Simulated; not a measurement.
# GeH3, r2SCAN: a self-consistent calculation at fixed positions

Program: an electronic-structure code (development build), plane waves with its own PAW datasets. The system is an isolated atom, molecule or cluster in a periodic box.

## Input

Lengths are in Å, energies in eV and positions fractional. Keys for the starting density, mixing and convergence are left out.

```yaml
crystal:
  lattice:
    - [9.696304, 0.0, 0.0]
    - [0.0, 10.978271, 0.0]
    - [0.0, 0.0, 10.943579]
  atoms:
    - { symbol: Ge, position: [0.445150837, 0.513959544, 0.497744974], spin: 1.0 }
    - { symbol: H, position: [0.554849163, 0.547336322, 0.401328061], spin: 0.0 }
    - { symbol: H, position: [0.477890671, 0.393601523, 0.549036617], spin: 0.0 }
    - { symbol: H, position: [0.449051239, 0.606398477, 0.598671939], spin: 0.0 }
kpoints:
  mp_grid: { grid: [1, 1, 1], shift: [0.0, 0.0, 0.0] }
magnetization:
  spin_polarized: true
scf:
  occupations: { method: gaussian, width: 0.0729 }
hamiltonian:
  pseudopotentials: { kind: paw }
  xc: r2scan
basis:
  ecutwfc: 500
```

## Result

- Free energy: -4348.7204 eV per cell, -1087.1801 eV per atom (its zero depends on the PAW datasets)
- Energy extrapolated to zero smearing: -4348.7204 eV per cell
- Valence electrons: 17
- k-points at the start of the run: 1
- Spin: collinear
- Total spin moment of the cell: about 1.0 μB

Electrons near each atom are the smooth valence density's integral over a sphere (radii in Å: Ge 1.40, H 0.66). The spheres may overlap, only waves up to 11 Å⁻¹ are summed, and the values aren't ionic charges. The spin moments are the program's own, from other spheres that don't overlap.

| Atom | Electrons | Spin moment, μB |
|---|---|---|
| Ge 1 | 13.35 | 0.04 |
| H 2 | 0.68 | 0.02 |
| H 3 | 0.72 | 0.02 |
| H 4 | 0.70 | 0.02 |

Long-wave Fourier components of the smooth valence density, as its integral over the cell times exp(-iG·r), in electrons:

| h k l | d, Å | Re | Im |
|---|---|---|---|
| 0 1 0 | 10.978 | -15.9 | 1.47 |
| 0 0 1 | 10.944 | -16.0 | 0.10 |
| 1 0 0 | 9.696 | -15.4 | -4.61 |
| 0 1 1 | 7.750 | 15.0 | -1.23 |
| 0 1 -1 | 7.750 | 15.0 | -1.35 |
| 1 1 0 | 7.268 | 14.8 | 3.06 |
| 1 -1 0 | 7.268 | 14.0 | 5.67 |
| 1 0 1 | 7.257 | 14.8 | 4.34 |
| 1 0 -1 | 7.257 | 14.1 | 4.58 |
| 1 1 1 | 6.054 | -14.3 | -3.00 |
| 1 1 -1 | 6.054 | -13.7 | -3.20 |
| 1 -1 1 | 6.054 | -13.5 | -5.53 |
| 1 -1 -1 | 6.054 | -13.0 | -5.22 |
| 0 2 0 | 5.489 | 13.2 | -2.65 |

This state isn't known to be the ground state.
